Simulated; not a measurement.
# Cu4Mn4Se8, PBE: a self-consistent calculation at fixed positions

Program: an electronic-structure code (development build), plane waves with its own PAW datasets. The cell is a known structure type with other elements put in, then strained and with its atoms displaced. It was generated, and needn't be a real material.

## Input

Lengths are in Å, energies in eV and positions fractional. Keys for the starting density, mixing and convergence are left out.

```yaml
crystal:
  lattice:
    - [5.591033, 0.016545, 0.090127]
    - [0.016545, 5.553054, -0.063836]
    - [0.180074, -0.127545, 11.215836]
  atoms:
    - { symbol: Cu, position: [0.052605, 0.958205, 0.003185] }
    - { symbol: Cu, position: [0.966615, 0.985336, 0.489325] }
    - { symbol: Cu, position: [0.96533, 0.00393, 0.266415] }
    - { symbol: Cu, position: [0.995768, 0.997884, 0.778867] }
    - { symbol: Mn, position: [0.941194, 0.505384, 0.001481] }
    - { symbol: Mn, position: [0.543014, 0.993115, 0.009623] }
    - { symbol: Mn, position: [0.018553, 0.466274, 0.513694] }
    - { symbol: Mn, position: [0.536853, 0.997143, 0.481764] }
    - { symbol: Se, position: [0.229508, 0.297818, 0.129994] }
    - { symbol: Se, position: [0.246908, 0.666926, 0.887767] }
    - { symbol: Se, position: [0.714557, 0.767702, 0.136235] }
    - { symbol: Se, position: [0.76941, 0.262668, 0.891177] }
    - { symbol: Se, position: [0.278249, 0.714677, 0.382687] }
    - { symbol: Se, position: [0.28154, 0.272882, 0.616201] }
    - { symbol: Se, position: [0.735188, 0.253394, 0.363104] }
    - { symbol: Se, position: [0.719337, 0.749965, 0.647249] }
kpoints:
  mp_grid: { grid: [3, 3, 2], shift: [0.0, 0.5, 0.0] }
magnetization:
  spin_polarized: false
scf:
  occupations: { method: fermi_dirac }
  lower_state_search: "off"
hamiltonian:
  pseudopotentials: { kind: paw }
  xc: pbe
basis:
  ecutwfc: 420
```

## Result

- Free energy: -85846.1537 eV per cell, -5365.3846 eV per atom (its zero depends on the PAW datasets)
- Energy extrapolated to zero smearing: -85845.7893 eV per cell
- Valence electrons: 264
- k-points at the start of the run: 10
- Spin: not polarised

Electrons near each atom are the smooth valence density's integral over a sphere (radii in Å: Cu 1.40, Mn 1.40, Se 1.40). The spheres may overlap, only waves up to 11 Å⁻¹ are summed, and the values aren't ionic charges.

| Atom | Electrons |
|---|---|
| Cu 1 | 18.70 |
| Cu 2 | 18.62 |
| Cu 3 | 18.71 |
| Cu 4 | 18.45 |
| Mn 5 | 15.02 |
| Mn 6 | 14.51 |
| Mn 7 | 14.47 |
| Mn 8 | 14.59 |
| Se 9 | 14.92 |
| Se 10 | 15.06 |
| Se 11 | 15.26 |
| Se 12 | 15.45 |
| Se 13 | 15.00 |
| Se 14 | 15.06 |
| Se 15 | 15.31 |
| Se 16 | 14.91 |

Long-wave Fourier components of the smooth valence density, as its integral over the cell times exp(-iG·r), in electrons:

| h k l | d, Å | Re | Im |
|---|---|---|---|
| 0 0 1 | 11.209 | 3.71 | -5.86 |
| 0 0 2 | 5.605 | 52.9 | 10.3 |
| 1 0 0 | 5.589 | 59.1 | 11.8 |
| 0 1 0 | 5.552 | 52.9 | 2.91 |
| 1 0 1 | 5.067 | 11.2 | 2.73 |
| 0 1 -1 | 5.021 | -1.55 | 13.0 |
| 1 0 -1 | 4.938 | 3.12 | -3.05 |
| 0 1 1 | 4.930 | -5.22 | -1.51 |
| 1 0 2 | 4.023 | -1.06 | 6.14 |
| 0 1 -2 | 3.990 | -2.37 | -7.08 |
| 1 1 0 | 3.952 | 15.9 | 15.6 |
| 1 -1 0 | 3.926 | 16.4 | 23.9 |
| 0 1 2 | 3.900 | 0.41 | 8.85 |
| 1 0 -2 | 3.895 | 3.90 | -16.4 |

This state isn't known to be the ground state.
